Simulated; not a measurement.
# Be5Sb4, a composed functional: a self-consistent calculation at fixed positions

Program: an electronic-structure code (development build), plane waves with its own PAW datasets. The cell is a known structure type with other elements put in, at an estimated volume. It was generated, and needn't be a real material.

## Input

Lengths are in Å, energies in eV and positions fractional. Keys for the starting density, mixing and convergence are left out.

```yaml
crystal:
  lattice:
    - [0.0, 0.0, 3.272264]
    - [4.727439, -4.727439, 1.636132]
    - [4.727439, 4.727439, -1.636132]
  atoms:
    - { symbol: Be, position: [0.0, 0.0, 0.0] }
    - { symbol: Be, position: [0.31212, 0.05866, 0.6829] }
    - { symbol: Be, position: [0.37078, 0.3171, 0.05866] }
    - { symbol: Be, position: [0.68788, 0.94134, 0.3171] }
    - { symbol: Be, position: [0.62922, 0.6829, 0.94134] }
    - { symbol: Sb, position: [0.05161, 0.24427, 0.34749] }
    - { symbol: Sb, position: [0.29588, 0.65251, 0.24427] }
    - { symbol: Sb, position: [0.94839, 0.75573, 0.65251] }
    - { symbol: Sb, position: [0.70412, 0.34749, 0.75573] }
kpoints:
  mp_grid: { grid: [6, 3, 3], shift: [0.5, 0.0, 0.0] }
magnetization:
  spin_polarized: false
scf:
  occupations: { method: fermi_dirac }
  lower_state_search: "off"
hamiltonian:
  pseudopotentials: { kind: paw }
  xc:
    exchange: { pbe: { weight: 1.0, kappa: 1.261, mu: 0.1399 } }
    correlation: { pbe: { weight: 1.0, beta: 0.0401 } }
basis:
  ecutwfc: 420
```

## Result

- Free energy: -26169.0357 eV per cell, -2907.6706 eV per atom (its zero depends on the PAW datasets)
- Energy extrapolated to zero smearing: -26168.9766 eV per cell
- Valence electrons: 70
- k-points at the start of the run: 27
- Spin: not polarised

Electrons near each atom are the smooth valence density's integral over a sphere (radii in Å: Be 1.31, Sb 1.40). The spheres may overlap, only waves up to 11 Å⁻¹ are summed, and the values aren't ionic charges.

| Atom | Electrons |
|---|---|
| Be 1 | 1.51 |
| Be 2 | 1.78 |
| Be 3 | 1.78 |
| Be 4 | 1.78 |
| Be 5 | 1.78 |
| Sb 6 | 13.27 |
| Sb 7 | 13.27 |
| Sb 8 | 13.27 |
| Sb 9 | 13.27 |

Long-wave Fourier components of the smooth valence density, as its integral over the cell times exp(-iG·r), in electrons:

| h k l | d, Å | Re | Im |
|---|---|---|---|
| 0 0 1 | 6.686 | -11.1 | 0.00 |
| 0 1 0 | 6.686 | -11.1 | 0.00 |
| 0 1 1 | 4.727 | -1.63 | 0.00 |
| 0 1 -1 | 4.727 | -1.63 | 0.00 |
| 0 0 2 | 3.343 | -25.0 | 0.00 |
| 0 2 0 | 3.343 | -25.0 | 0.00 |
| 1 0 0 | 3.092 | 11.4 | 0.00 |
| 1 0 -1 | 3.092 | 11.4 | 0.00 |
| 1 1 0 | 3.092 | 11.4 | 0.00 |
| 1 1 -1 | 3.092 | 11.4 | 0.00 |
| 0 1 2 | 2.990 | 26.3 | 0.00 |
| 0 1 -2 | 2.990 | -7.31 | 0.00 |
| 0 2 1 | 2.990 | -7.31 | 0.00 |
| 0 2 -1 | 2.990 | 26.3 | 0.00 |

This state isn't known to be the ground state.
